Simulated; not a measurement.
# O10RbNb3Sr2, a composed functional: a self-consistent calculation at fixed positions

Program: an electronic-structure code (development build), plane waves with its own PAW datasets. The cell is a slab in vacuum. It was generated, and needn't be a real material.

## Input

Lengths are in Å, energies in eV and positions fractional. Keys for the starting density, mixing and convergence are left out.

```yaml
crystal:
  lattice:
    - [3.801038, 0.0, 0.0]
    - [-0.395264, -15.412215, 0.0]
    - [0.0, 0.0, 15.046723]
  atoms:
    - { symbol: O, position: [0.01461, 0.265141, 0.0603] }
    - { symbol: O, position: [0.535081, 0.252084, 0.192173] }
    - { symbol: O, position: [0.997312, 0.731503, 0.066425] }
    - { symbol: O, position: [0.537848, 0.737335, 0.179011] }
    - { symbol: O, position: [0.026046, 0.401153, 0.190363] }
    - { symbol: O, position: [0.011256, 0.59527, 0.186448] }
    - { symbol: Rb, position: [0.524539, 0.499811, 0.061272] }
    - { symbol: O, position: [0.014437, 0.997945, 0.060051] }
    - { symbol: O, position: [0.524534, 0.996252, 0.180394] }
    - { symbol: Nb, position: [0.016444, 0.997413, 0.189098] }
    - { symbol: Nb, position: [0.011766, 0.284742, 0.190885] }
    - { symbol: Nb, position: [0.057799, 0.710681, 0.18988] }
    - { symbol: Sr, position: [0.488173, 0.144157, 0.062189] }
    - { symbol: Sr, position: [0.502269, 0.85236, 0.060918] }
    - { symbol: O, position: [0.032699, 0.121558, 0.18774] }
    - { symbol: O, position: [0.016089, 0.867934, 0.190535] }
kpoints:
  mp_grid: { grid: [5, 2, 1], shift: [0.0, 0.5, 0.0] }
magnetization:
  spin_polarized: false
scf:
  occupations: { method: cold, width: 0.0344 }
  lower_state_search: "off"
hamiltonian:
  pseudopotentials: { kind: paw }
  xc: { exchange: b88, correlation: none }
basis:
  ecutwfc: 420
```

## Result

- Free energy: -29396.7025 eV per cell, -1837.2939 eV per atom (its zero depends on the PAW datasets)
- Energy extrapolated to zero smearing: -29396.7025 eV per cell
- Valence electrons: 128
- k-points at the start of the run: 5
- Spin: not polarised

Electrons near each atom are the smooth valence density's integral over a sphere (radii in Å: O 0.95, Rb 1.40, Nb 1.40, Sr 1.40). The spheres may overlap, only waves up to 11 Å⁻¹ are summed, and the values aren't ionic charges.

| Atom | Electrons |
|---|---|
| O 1 | 5.59 |
| O 2 | 5.79 |
| O 3 | 5.65 |
| O 4 | 5.81 |
| O 5 | 5.66 |
| O 6 | 5.68 |
| Rb 7 | 7.41 |
| O 8 | 5.63 |
| O 9 | 5.86 |
| Nb 10 | 12.21 |
| Nb 11 | 12.05 |
| Nb 12 | 12.25 |
| Sr 13 | 8.01 |
| Sr 14 | 8.01 |
| O 15 | 5.70 |
| O 16 | 5.66 |

Long-wave Fourier components of the smooth valence density, as its integral over the cell times exp(-iG·r), in electrons:

| h k l | d, Å | Re | Im |
|---|---|---|---|
| 0 1 0 | 15.412 | 18.4 | 0.62 |
| 0 0 1 | 15.047 | 72.3 | -91.0 |
| 0 1 1 | 10.767 | 11.7 | -11.5 |
| 0 1 -1 | 10.767 | 10.8 | 13.1 |
| 0 2 0 | 7.706 | -13.2 | -0.81 |
| 0 0 2 | 7.523 | -23.3 | -82.4 |
| 0 2 1 | 6.859 | -6.72 | 10.2 |
| 0 2 -1 | 6.859 | -5.46 | -11.5 |
| 0 1 2 | 6.761 | 0.07 | -11.8 |
| 0 1 -2 | 6.761 | -2.81 | 12.5 |
| 0 2 2 | 5.383 | 4.44 | 8.61 |
| 0 2 -2 | 5.383 | 6.69 | -8.50 |
| 0 3 0 | 5.137 | 13.5 | 0.74 |
| 0 0 3 | 5.016 | -47.8 | -7.95 |

This state isn't known to be the ground state.
